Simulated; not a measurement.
# Sn2Pd4Sc2, r2SCAN: a self-consistent calculation at fixed positions

Program: an electronic-structure code (development build), plane waves with its own PAW datasets. The cell is strained, with displaced atoms. It was generated, and needn't be a real material.

## Input

Lengths are in Å, energies in eV and positions fractional. Keys for the starting density, mixing and convergence are left out.

```yaml
crystal:
  lattice:
    - [-3.266115, 0.00485, 3.279006]
    - [3.272136, 0.006547, 3.285027]
    - [0.001697, 6.584895, 0.011397]
  atoms:
    - { symbol: Sn, position: [0.000685, 0.989288, 0.516835] }
    - { symbol: Sn, position: [0.504909, 0.522936, 0.025319] }
    - { symbol: Pd, position: [0.986656, 0.468026, 0.230749] }
    - { symbol: Pd, position: [0.528393, 0.96467, 0.778319] }
    - { symbol: Pd, position: [0.029528, 0.409598, 0.73571] }
    - { symbol: Pd, position: [0.485725, 0.96977, 0.231297] }
    - { symbol: Sc, position: [0.999812, 0.992339, 0.995152] }
    - { symbol: Sc, position: [0.515671, 0.495458, 0.486176] }
kpoints:
  mp_grid: { grid: [4, 4, 3], shift: [0.5, 0.0, 0.0] }
magnetization:
  spin_polarized: false
scf:
  occupations: { method: fermi_dirac }
  lower_state_search: "off"
hamiltonian:
  pseudopotentials: { kind: paw }
  xc: r2scan
basis:
  ecutwfc: 500
```

## Result

- Free energy: -44307.4603 eV per cell, -5538.4325 eV per atom (its zero depends on the PAW datasets)
- Energy extrapolated to zero smearing: -44307.3873 eV per cell
- Valence electrons: 122
- k-points at the start of the run: 24
- Spin: not polarised

Electrons near each atom are the smooth valence density's integral over a sphere (radii in Å: Sn 1.40, Pd 1.40, Sc 1.40). The spheres may overlap, only waves up to 11 Å⁻¹ are summed, and the values aren't ionic charges.

| Atom | Electrons |
|---|---|
| Sn 1 | 12.41 |
| Sn 2 | 12.50 |
| Pd 3 | 17.45 |
| Pd 4 | 17.44 |
| Pd 5 | 17.48 |
| Pd 6 | 17.49 |
| Sc 7 | 9.68 |
| Sc 8 | 9.50 |

Long-wave Fourier components of the smooth valence density, as the integral over the cell of the density times exp(-iG·r), in electrons:

| h k l | d, Å | Re | Im |
|---|---|---|---|
| 0 0 1 | 6.585 | 5.28 | -1.27 |
| 0 1 0 | 4.637 | 2.13 | -2.45 |
| 1 0 0 | 4.628 | 0.07 | 0.94 |
| 0 1 1 | 3.796 | 3.50 | 7.48 |
| 1 0 1 | 3.790 | -7.76 | 3.84 |
| 0 1 -1 | 3.786 | -5.22 | -2.61 |
| 1 0 -1 | 3.783 | -8.07 | -3.30 |
| 0 0 2 | 3.292 | -18.0 | -6.84 |
| 1 1 0 | 3.282 | -17.2 | -13.4 |
| 1 -1 0 | 3.269 | -14.5 | 15.4 |
| 1 1 1 | 2.941 | -5.74 | -2.39 |
| 1 1 -1 | 2.933 | -1.89 | -0.86 |
| 1 -1 -1 | 2.929 | 5.83 | -0.86 |
| 1 -1 1 | 2.928 | -13.5 | 5.55 |

This state isn't known to be the ground state.
